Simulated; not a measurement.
# C10, PBE: a self-consistent calculation at fixed positions

Program: an electronic-structure code (development build), plane waves with its own PAW datasets. The cell is disordered. It was generated, and needn't be a real material.

## Input

Lengths are in Å, energies in eV and positions fractional. Keys for the starting density, mixing and convergence are left out.

```yaml
crystal:
  lattice:
    - [3.543953, 0.264403, 0.29969]
    - [-0.282242, 4.6307, -0.322056]
    - [0.024157, -0.353131, 3.960804]
  atoms:
    - { symbol: C, position: [0.73583, 0.884157, 0.191466] }
    - { symbol: C, position: [0.976387, 0.823898, 0.739922] }
    - { symbol: C, position: [0.67026, 0.519286, 0.917353] }
    - { symbol: C, position: [0.175458, 0.382048, 0.839211] }
    - { symbol: C, position: [0.893254, 0.541272, 0.346032] }
    - { symbol: C, position: [0.703839, 0.202486, 0.553796] }
    - { symbol: C, position: [0.398044, 0.414345, 0.307044] }
    - { symbol: C, position: [0.213401, 0.075686, 0.462441] }
    - { symbol: C, position: [0.490326, 0.764585, 0.59932] }
    - { symbol: C, position: [0.246122, 0.752762, 0.107514] }
kpoints:
  mp_grid: { grid: [5, 4, 5], shift: [0.0, 0.5, 0.0] }
magnetization:
  spin_polarized: false
scf:
  occupations: { method: fermi_dirac }
  lower_state_search: "off"
hamiltonian:
  pseudopotentials: { kind: paw }
  xc: pbe
basis:
  ecutwfc: 420
```

## Result

- Free energy: -2468.8452 eV per cell, -246.8845 eV per atom (its zero depends on the PAW datasets)
- Energy extrapolated to zero smearing: -2468.7893 eV per cell
- Valence electrons: 40
- k-points at the start of the run: 50
- Spin: not polarised

Electrons near each atom are the smooth valence density's integral over a sphere (radii in Å: C 1.06). The spheres may overlap, only waves up to 11 Å⁻¹ are summed, and the values aren't ionic charges.

| Atom | Electrons |
|---|---|
| C 1 | 3.75 |
| C 2 | 3.74 |
| C 3 | 3.84 |
| C 4 | 3.59 |
| C 5 | 3.80 |
| C 6 | 3.67 |
| C 7 | 3.77 |
| C 8 | 3.74 |
| C 9 | 3.77 |
| C 10 | 3.85 |

Long-wave Fourier components of the smooth valence density, as its integral over the cell times exp(-iG·r), in electrons:

| h k l | d, Å | Re | Im |
|---|---|---|---|
| 0 1 0 | 4.591 | -3.24 | 4.03 |
| 0 0 1 | 3.912 | -3.21 | -0.78 |
| 1 0 0 | 3.553 | -0.45 | 0.18 |
| 0 1 -1 | 3.243 | -3.73 | 2.65 |
| 1 1 0 | 2.839 | 0.03 | 0.38 |
| 1 -1 0 | 2.782 | 1.82 | -0.66 |
| 0 1 1 | 2.768 | -2.28 | 2.85 |
| 1 0 1 | 2.750 | 0.64 | 0.72 |
| 1 0 -1 | 2.525 | 0.92 | -1.33 |
| 1 -1 1 | 2.465 | 0.49 | 1.04 |
| 1 1 -1 | 2.331 | -0.59 | 0.35 |
| 0 2 0 | 2.296 | -0.47 | 2.62 |
| 1 1 1 | 2.266 | 1.07 | 1.71 |
| 0 2 -1 | 2.134 | 1.02 | 4.50 |

This state isn't known to be the ground state.
